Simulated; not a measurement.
# B8Pb8, r2SCAN: a self-consistent calculation at fixed positions

Program: an electronic-structure code (development build), plane waves with its own PAW datasets. The cell is a known structure type with other elements put in, then strained and with its atoms displaced. It was generated, and needn't be a real material.

## Input

Lengths are in Å, energies in eV and positions fractional. Keys for the starting density, mixing and convergence are left out.

```yaml
crystal:
  lattice:
    - [1.83088, 3.197305, -0.014195]
    - [-1.826932, 3.195025, 0.012122]
    - [-0.172189, -0.007832, 23.937986]
  atoms:
    - { symbol: B, position: [0.288914, 0.365269, 0.24958] }
    - { symbol: B, position: [0.651785, 0.694854, 0.749909] }
    - { symbol: Pb, position: [0.354554, 0.292189, 0.972895] }
    - { symbol: Pb, position: [0.626549, 0.664774, 0.467823] }
    - { symbol: Pb, position: [0.995481, 0.010675, 0.09788] }
    - { symbol: Pb, position: [0.052354, 0.962342, 0.595396] }
    - { symbol: Pb, position: [0.309455, 0.25695, 0.347115] }
    - { symbol: Pb, position: [0.70498, 0.641638, 0.840358] }
    - { symbol: Pb, position: [0.352696, 0.303092, 0.717168] }
    - { symbol: Pb, position: [0.635714, 0.681866, 0.210088] }
    - { symbol: B, position: [0.367121, 0.324439, 0.623483] }
    - { symbol: B, position: [0.631481, 0.68199, 0.119721] }
    - { symbol: B, position: [0.986571, 0.993067, 0.997265] }
    - { symbol: B, position: [0.955641, 0.986947, 0.501975] }
    - { symbol: B, position: [0.296242, 0.318037, 0.86878] }
    - { symbol: B, position: [0.703833, 0.65785, 0.38064] }
kpoints:
  mp_grid: { grid: [6, 6, 1], shift: [0.5, 0.0, 0.0] }
magnetization:
  spin_polarized: false
scf:
  occupations: { method: fermi_dirac, width: 0.0238 }
  lower_state_search: "off"
hamiltonian:
  pseudopotentials: { kind: paw }
  xc: r2scan
basis:
  ecutwfc: 500
```

## Result

- Free energy: -96597.2185 eV per cell, -6037.3262 eV per atom (its zero depends on the PAW datasets)
- Energy extrapolated to zero smearing: -96597.2108 eV per cell
- Valence electrons: 136
- k-points at the start of the run: 18
- Spin: not polarised

Electrons near each atom are the smooth valence density's integral over a sphere (radii in Å: B 1.15, Pb 1.40). The spheres may overlap, only waves up to 11 Å⁻¹ are summed, and the values aren't ionic charges.

| Atom | Electrons |
|---|---|
| B 1 | 2.68 |
| B 2 | 2.95 |
| Pb 3 | 12.44 |
| Pb 4 | 12.49 |
| Pb 5 | 12.49 |
| Pb 6 | 12.47 |
| Pb 7 | 12.44 |
| Pb 8 | 12.57 |
| Pb 9 | 12.45 |
| Pb 10 | 12.41 |
| B 11 | 2.94 |
| B 12 | 3.11 |
| B 13 | 2.91 |
| B 14 | 2.82 |
| B 15 | 2.88 |
| B 16 | 3.07 |

Long-wave Fourier components of the smooth valence density, as its integral over the cell times exp(-iG·r), in electrons:

| h k l | d, Å | Re | Im |
|---|---|---|---|
| 0 0 1 | 23.936 | -0.03 | 0.15 |
| 0 0 2 | 11.968 | 0.25 | -2.44 |
| 0 0 3 | 7.979 | -1.83 | -3.82 |
| 0 0 4 | 5.984 | -2.71 | 2.09 |
| 0 0 5 | 4.787 | 4.86 | 1.97 |
| 0 0 6 | 3.989 | 4.83 | 0.61 |
| 0 0 7 | 3.419 | 1.70 | 0.56 |
| 1 1 0 | 3.196 | -12.7 | -5.88 |
| 1 0 0 | 3.176 | -11.3 | -2.67 |
| 0 1 0 | 3.173 | -3.08 | -0.99 |
| 1 1 -1 | 3.168 | 7.79 | 4.34 |
| 1 1 1 | 3.168 | -9.65 | 5.03 |
| 1 0 -1 | 3.154 | -3.10 | 0.62 |
| 0 1 1 | 3.150 | 4.66 | -7.30 |

This state isn't known to be the ground state.
